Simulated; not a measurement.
# Ni2Cl2O2, a composed functional: a self-consistent calculation at fixed positions

Program: an electronic-structure code (development build), plane waves with its own PAW datasets. The cell is a known structure type with other elements put in, at an estimated volume. It was generated, and needn't be a real material.

## Input

Lengths are in Å, energies in eV and positions fractional. Keys for the starting density, mixing and convergence are left out.

```yaml
crystal:
  lattice:
    - [3.688986, 0.0, 0.0]
    - [0.0, 3.220543, 0.0]
    - [0.0, 0.0, 7.719544]
  atoms:
    - { symbol: Ni, position: [0.0, 0.5, 0.1148], spin: 2.0 }
    - { symbol: Ni, position: [0.5, 0.0, 0.8852], spin: 2.0 }
    - { symbol: Cl, position: [0.0, 0.0, 0.3279] }
    - { symbol: Cl, position: [0.5, 0.5, 0.6721] }
    - { symbol: O, position: [0.0, 0.0, 0.9542] }
    - { symbol: O, position: [0.5, 0.5, 0.0458] }
kpoints:
  mp_grid: { grid: [5, 6, 3], shift: [0, 0, 0] }
magnetization:
  spin_polarized: true
scf:
  occupations: { method: fermi_dirac }
hamiltonian:
  pseudopotentials: { kind: paw }
  xc:
    exchange: hjs_pbesol
    correlation: pbesol
    exx: { coeff: 0.331, omega: 0.275 }
basis:
  ecutwfc: 420
```

## Result

- Free energy: -14895.4206 eV per cell, -2482.5701 eV per atom (its zero depends on the PAW datasets)
- Energy extrapolated to zero smearing: -14895.3982 eV per cell
- Valence electrons: 62
- k-points at the start of the run: 24
- Spin: collinear
- Total spin moment of the cell: about 2.0 μB

Electrons near each atom are the smooth valence density's integral over a sphere (radii in Å: Ni 1.38, Cl 1.28, O 0.95). The spheres may overlap, only waves up to 11 Å⁻¹ are summed, and the values aren't ionic charges. The spin moments are the program's own, from other spheres that don't overlap.

| Atom | Electrons | Spin moment, μB |
|---|---|---|
| Ni 1 | 18.01 | 1.31 |
| Ni 2 | 18.01 | 1.31 |
| Cl 3 | 6.20 | -0.08 |
| Cl 4 | 6.20 | -0.08 |
| O 5 | 5.67 | -0.27 |
| O 6 | 5.67 | -0.27 |

Long-wave Fourier components of the smooth valence density, as its integral over the cell times exp(-iG·r), in electrons:

| h k l | d, Å | Re | Im |
|---|---|---|---|
| 0 0 1 | 7.720 | 30.6 | 0.00 |
| 0 0 2 | 3.860 | 6.95 | 0.00 |
| 1 0 1 | 3.329 | 0.00 | -22.7 |
| 1 0 -1 | 3.329 | 0.00 | 22.7 |
| 0 1 1 | 2.972 | 0.00 | 14.0 |
| 0 1 -1 | 2.972 | 0.00 | -14.0 |
| 1 0 2 | 2.667 | 0.00 | -16.0 |
| 1 0 -2 | 2.667 | 0.00 | 16.0 |
| 0 0 3 | 2.573 | -3.37 | 0.00 |
| 0 1 2 | 2.473 | 0.00 | 32.3 |
| 0 1 -2 | 2.473 | 0.00 | -32.3 |
| 1 1 0 | 2.426 | -11.7 | 0.00 |
| 1 -1 0 | 2.426 | -11.7 | 0.00 |
| 1 1 1 | 2.314 | -12.5 | 0.00 |

This state isn't known to be the ground state.
